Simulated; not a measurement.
# TeO2K2, r2SCAN: a self-consistent calculation at fixed positions

Program: an electronic-structure code (development build), plane waves with its own PAW datasets. The cell is a known structure type with other elements put in, at an estimated volume, with no exact symmetry. It was generated, and needn't be a real material.

## Input

Lengths are in Å, energies in eV and positions fractional. Keys for the starting density, mixing and convergence are left out.

```yaml
crystal:
  lattice:
    - [-0.16322937, 4.19751863, 0.00730268]
    - [4.20929129, -0.16322937, -0.00151118]
    - [2.0254208, 2.00559189, -6.60324976]
  atoms:
    - { symbol: Te, position: [0.972008, 0.095122, 0.979228] }
    - { symbol: O, position: [0.230591, 0.722085, 0.466397] }
    - { symbol: O, position: [0.739143, 0.253885, 0.481383] }
    - { symbol: K, position: [0.380672, 0.316631, 0.282839] }
    - { symbol: K, position: [0.709604, 0.669909, 0.680903] }
kpoints:
  mp_grid: { grid: [5, 5, 3], shift: [0.5, 0.5, 0.5] }
magnetization:
  spin_polarized: false
scf:
  occupations: { method: fermi_dirac }
  lower_state_search: "off"
hamiltonian:
  pseudopotentials: { kind: paw }
  xc: r2scan
basis:
  ecutwfc: 500
```

## Result

- Free energy: -11210.7999 eV per cell, -2242.1600 eV per atom (its zero depends on the PAW datasets)
- Energy extrapolated to zero smearing: -11210.6337 eV per cell
- Valence electrons: 46
- k-points at the start of the run: 38
- Spin: not polarised

Electrons near each atom are the smooth valence density's integral over a sphere (radii in Å: Te 1.40, O 0.95, K 1.40). The spheres may overlap, only waves up to 11 Å⁻¹ are summed, and the values aren't ionic charges.

| Atom | Electrons |
|---|---|
| Te 1 | 13.88 |
| O 2 | 5.35 |
| O 3 | 5.34 |
| K 4 | 8.01 |
| K 5 | 8.00 |

Long-wave Fourier components of the smooth valence density, as its integral over the cell times exp(-iG·r), in electrons:

| h k l | d, Å | Re | Im |
|---|---|---|---|
| 0 0 1 | 6.606 | -2.35 | -0.63 |
| 0 1 1 | 4.003 | 2.92 | -6.21 |
| 0 1 0 | 4.002 | 2.87 | -6.79 |
| 1 0 0 | 3.996 | 5.39 | 3.83 |
| 1 0 1 | 3.988 | 2.10 | 4.64 |
| 0 0 2 | 3.303 | 9.92 | 3.61 |
| 1 -1 0 | 3.088 | 7.67 | 3.19 |
| 0 1 2 | 3.040 | 16.1 | -1.37 |
| 1 0 -1 | 3.040 | 18.9 | -3.43 |
| 0 1 -1 | 3.039 | 17.6 | -7.08 |
| 1 0 2 | 3.030 | 18.9 | 3.92 |
| 1 1 1 | 2.857 | 9.75 | -6.52 |
| 1 -1 -1 | 2.800 | 13.2 | 5.01 |
| 1 -1 1 | 2.794 | 10.0 | 9.15 |

This state isn't known to be the ground state.
